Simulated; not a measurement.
# Hg2Cl2, PBEsol: a self-consistent calculation at fixed positions

Program: an electronic-structure code (development build), plane waves with its own PAW datasets. The cell is a known structure type with other elements put in, then strained and with its atoms displaced. It was generated, and needn't be a real material.

## Input

Lengths are in Å, energies in eV and positions fractional. Keys for the starting density, mixing and convergence are left out.

```yaml
crystal:
  lattice:
    - [0.004376, 4.466533, 0.003773]
    - [4.477302, 0.004376, -0.003491]
    - [2.245005, 2.230952, -5.326343]
  atoms:
    - { symbol: Hg, position: [0.111932, 0.084512, 0.804091] }
    - { symbol: Hg, position: [0.798427, 0.914228, 0.271132] }
    - { symbol: Cl, position: [0.326722, 0.375308, 0.329023] }
    - { symbol: Cl, position: [0.692258, 0.671722, 0.703499] }
kpoints:
  mp_grid: { grid: [5, 4, 4], shift: [0.5, 0.0, 0.5] }
magnetization:
  spin_polarized: false
scf:
  occupations: { method: fermi_dirac }
  lower_state_search: "off"
hamiltonian:
  pseudopotentials: { kind: paw }
  xc: pbesol
basis:
  ecutwfc: 420
```

## Result

- Free energy: -29459.5614 eV per cell, -7364.8903 eV per atom (its zero depends on the PAW datasets)
- Energy extrapolated to zero smearing: -29459.5614 eV per cell
- Valence electrons: 54
- k-points at the start of the run: 40
- Spin: not polarised

Electrons near each atom are the smooth valence density's integral over a sphere (radii in Å: Hg 1.40, Cl 1.28). The spheres may overlap, only waves up to 11 Å⁻¹ are summed, and the values aren't ionic charges.

| Atom | Electrons |
|---|---|
| Hg 1 | 18.53 |
| Hg 2 | 18.60 |
| Cl 3 | 6.14 |
| Cl 4 | 6.20 |

Long-wave Fourier components of the smooth valence density, as the integral over the cell of the density times exp(-iG·r), in electrons:

| h k l | d, Å | Re | Im |
|---|---|---|---|
| 0 0 1 | 5.327 | -0.81 | -0.41 |
| 0 1 1 | 4.130 | 13.0 | -2.97 |
| 0 1 0 | 4.125 | 20.6 | 0.94 |
| 1 0 0 | 4.122 | 12.3 | 4.93 |
| 1 0 1 | 4.117 | 20.5 | 2.28 |
| 1 1 1 | 3.165 | 33.1 | -0.99 |
| 1 -1 0 | 3.159 | 29.8 | 7.07 |
| 0 1 2 | 2.784 | -9.47 | 5.62 |
| 1 0 -1 | 2.782 | -9.36 | -8.63 |
| 0 1 -1 | 2.780 | -3.30 | -2.59 |
| 1 0 2 | 2.777 | -2.69 | 0.08 |
| 1 1 0 | 2.721 | -1.63 | 0.97 |
| 1 1 2 | 2.721 | 2.06 | 0.02 |
| 1 -1 -1 | 2.720 | -9.99 | -4.41 |

This state isn't known to be the ground state.
